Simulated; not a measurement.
# Hg3Ge2S8K2, r2SCAN: a self-consistent calculation at fixed positions

Program: an electronic-structure code (development build), plane waves with its own PAW datasets. The cell is disordered. It was generated, and needn't be a real material.

## Input

Lengths are in Å, energies in eV and positions fractional. Keys for the starting density, mixing and convergence are left out.

```yaml
crystal:
  lattice:
    - [7.460488, 1.908864, -0.097688]
    - [0.334179, 7.101726, 0.780393]
    - [-0.749734, 0.200386, 7.540398]
  atoms:
    - { symbol: Hg, position: [0.963687, 0.519195, 0.628939] }
    - { symbol: Hg, position: [0.844341, 0.013805, 0.005056] }
    - { symbol: Hg, position: [0.948162, 0.201269, 0.40437] }
    - { symbol: Ge, position: [0.110135, 0.7505, 0.308786] }
    - { symbol: Ge, position: [0.123697, 0.65792, 0.939906] }
    - { symbol: S, position: [0.830736, 0.6013, 0.199602] }
    - { symbol: S, position: [0.417927, 0.154484, 0.956792] }
    - { symbol: S, position: [0.618364, 0.944271, 0.264288] }
    - { symbol: S, position: [0.613598, 0.316297, 0.163212] }
    - { symbol: S, position: [0.072, 0.285868, 0.016227] }
    - { symbol: S, position: [0.484337, 0.641597, 0.304097] }
    - { symbol: S, position: [0.842832, 0.930776, 0.647972] }
    - { symbol: S, position: [0.165263, 0.017219, 0.801024] }
    - { symbol: K, position: [0.384941, 0.253667, 0.51085] }
    - { symbol: K, position: [0.535185, 0.639935, 0.783198] }
kpoints:
  mp_grid: { grid: [3, 3, 3], shift: [0.5, 0.0, 0.0] }
magnetization:
  spin_polarized: false
scf:
  occupations: { method: gaussian, width: 0.0528 }
  lower_state_search: "off"
hamiltonian:
  pseudopotentials: { kind: paw }
  xc: r2scan
basis:
  ecutwfc: 500
```

## Result

- Free energy: -60416.4334 eV per cell, -4027.7622 eV per atom (its zero depends on the PAW datasets)
- Energy extrapolated to zero smearing: -60416.4267 eV per cell
- Valence electrons: 154
- k-points at the start of the run: 14
- Spin: not polarised

Electrons near each atom are the smooth valence density's integral over a sphere (radii in Å: Hg 1.40, Ge 1.40, S 1.32, K 1.40). The spheres may overlap, only waves up to 11 Å⁻¹ are summed, and the values aren't ionic charges.

| Atom | Electrons |
|---|---|
| Hg 1 | 18.53 |
| Hg 2 | 18.48 |
| Hg 3 | 18.44 |
| Ge 4 | 12.47 |
| Ge 5 | 12.45 |
| S 6 | 5.03 |
| S 7 | 4.99 |
| S 8 | 4.97 |
| S 9 | 5.06 |
| S 10 | 5.00 |
| S 11 | 5.04 |
| S 12 | 5.07 |
| S 13 | 5.06 |
| K 14 | 7.83 |
| K 15 | 7.80 |

Long-wave Fourier components of the smooth valence density, as its integral over the cell times exp(-iG·r), in electrons:

| h k l | d, Å | Re | Im |
|---|---|---|---|
| 0 0 1 | 7.434 | 2.58 | -6.30 |
| 1 0 0 | 7.290 | 46.2 | 10.4 |
| 0 1 0 | 6.748 | 0.40 | 1.56 |
| 1 1 0 | 5.947 | 7.11 | 15.5 |
| 1 0 -1 | 5.636 | -12.4 | 0.30 |
| 0 1 1 | 5.474 | 11.8 | 1.27 |
| 1 0 1 | 4.860 | -1.15 | 2.79 |
| 1 1 1 | 4.708 | 13.8 | 3.47 |
| 0 1 -1 | 4.625 | 19.8 | 21.6 |
| 1 1 -1 | 4.582 | 9.80 | 39.3 |
| 1 -1 0 | 4.332 | -10.1 | 9.98 |
| 1 -1 -1 | 4.108 | 0.60 | 1.99 |
| 2 1 0 | 3.721 | 8.31 | 8.20 |
| 0 0 2 | 3.717 | 11.5 | 11.6 |

This state isn't known to be the ground state.
